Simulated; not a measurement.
# O4Br2Cd2Bi2, a composed functional: a self-consistent calculation at fixed positions

Program: an electronic-structure code (development build), plane waves with its own PAW datasets. The cell is a known structure type with other elements put in, at an estimated volume. It was generated, and needn't be a real material.

## Input

Lengths are in Å, energies in eV and positions fractional. Keys for the starting density, mixing and convergence are left out.

```yaml
crystal:
  lattice:
    - [7.712173, 0.0, 0.0]
    - [0.0, 4.207555, 0.0]
    - [-1.230911, 0.0, 6.034457]
  atoms:
    - { symbol: O, position: [0.864, 0.25, 0.513] }
    - { symbol: O, position: [0.136, 0.75, 0.487] }
    - { symbol: O, position: [0.4, 0.25, 0.555] }
    - { symbol: O, position: [0.6, 0.75, 0.445] }
    - { symbol: Br, position: [0.8182, 0.75, 0.036] }
    - { symbol: Br, position: [0.1818, 0.25, 0.964] }
    - { symbol: Cd, position: [0.9092, 0.75, 0.6637] }
    - { symbol: Cd, position: [0.0908, 0.25, 0.3363] }
    - { symbol: Bi, position: [0.5954, 0.25, 0.3101] }
    - { symbol: Bi, position: [0.4046, 0.75, 0.6899] }
kpoints:
  mp_grid: { grid: [3, 4, 3], shift: [0.0, 0.5, 0.0] }
magnetization:
  spin_polarized: false
scf:
  occupations: { method: fermi_dirac }
  lower_state_search: "off"
hamiltonian:
  pseudopotentials: { kind: paw }
  xc: { exchange: { slater: 0.67, rpw86: 0.33 }, correlation: lyp }
basis:
  ecutwfc: 420
```

## Result

- Free energy: -48191.0223 eV per cell, -4819.1022 eV per atom (its zero depends on the PAW datasets)
- Energy extrapolated to zero smearing: -48191.0223 eV per cell
- Valence electrons: 108
- k-points at the start of the run: 10
- Spin: not polarised

Electrons near each atom are the smooth valence density's integral over a sphere (radii in Å: O 0.95, Br 1.40, Cd 1.40, Bi 1.40). The spheres may overlap, only waves up to 11 Å⁻¹ are summed, and the values aren't ionic charges.

| Atom | Electrons |
|---|---|
| O 1 | 5.58 |
| O 2 | 5.58 |
| O 3 | 5.61 |
| O 4 | 5.61 |
| Br 5 | 6.09 |
| Br 6 | 6.09 |
| Cd 7 | 18.72 |
| Cd 8 | 18.72 |
| Bi 9 | 12.71 |
| Bi 10 | 12.71 |

Long-wave Fourier components of the smooth valence density, as the integral over the cell of the density times exp(-iG·r), in electrons:

| h k l | d, Å | Re | Im |
|---|---|---|---|
| 1 0 0 | 7.557 | 12.8 | 0.00 |
| 0 0 1 | 6.035 | -38.3 | 0.00 |
| 1 0 -1 | 5.255 | -2.35 | 0.00 |
| 1 0 1 | 4.314 | -3.53 | 0.00 |
| 2 0 0 | 3.778 | 16.1 | 0.00 |
| 1 1 0 | 3.676 | -11.1 | 0.00 |
| 1 -1 0 | 3.676 | 11.1 | 0.00 |
| 2 0 -1 | 3.536 | 26.5 | 0.00 |
| 0 1 1 | 3.451 | -35.9 | 0.00 |
| 0 1 -1 | 3.451 | 35.9 | 0.00 |
| 1 1 -1 | 3.284 | 5.40 | 0.00 |
| 1 -1 -1 | 3.284 | -5.40 | 0.00 |
| 1 0 -2 | 3.018 | -5.56 | 0.00 |
| 0 0 2 | 3.017 | -3.18 | 0.00 |

This state isn't known to be the ground state.
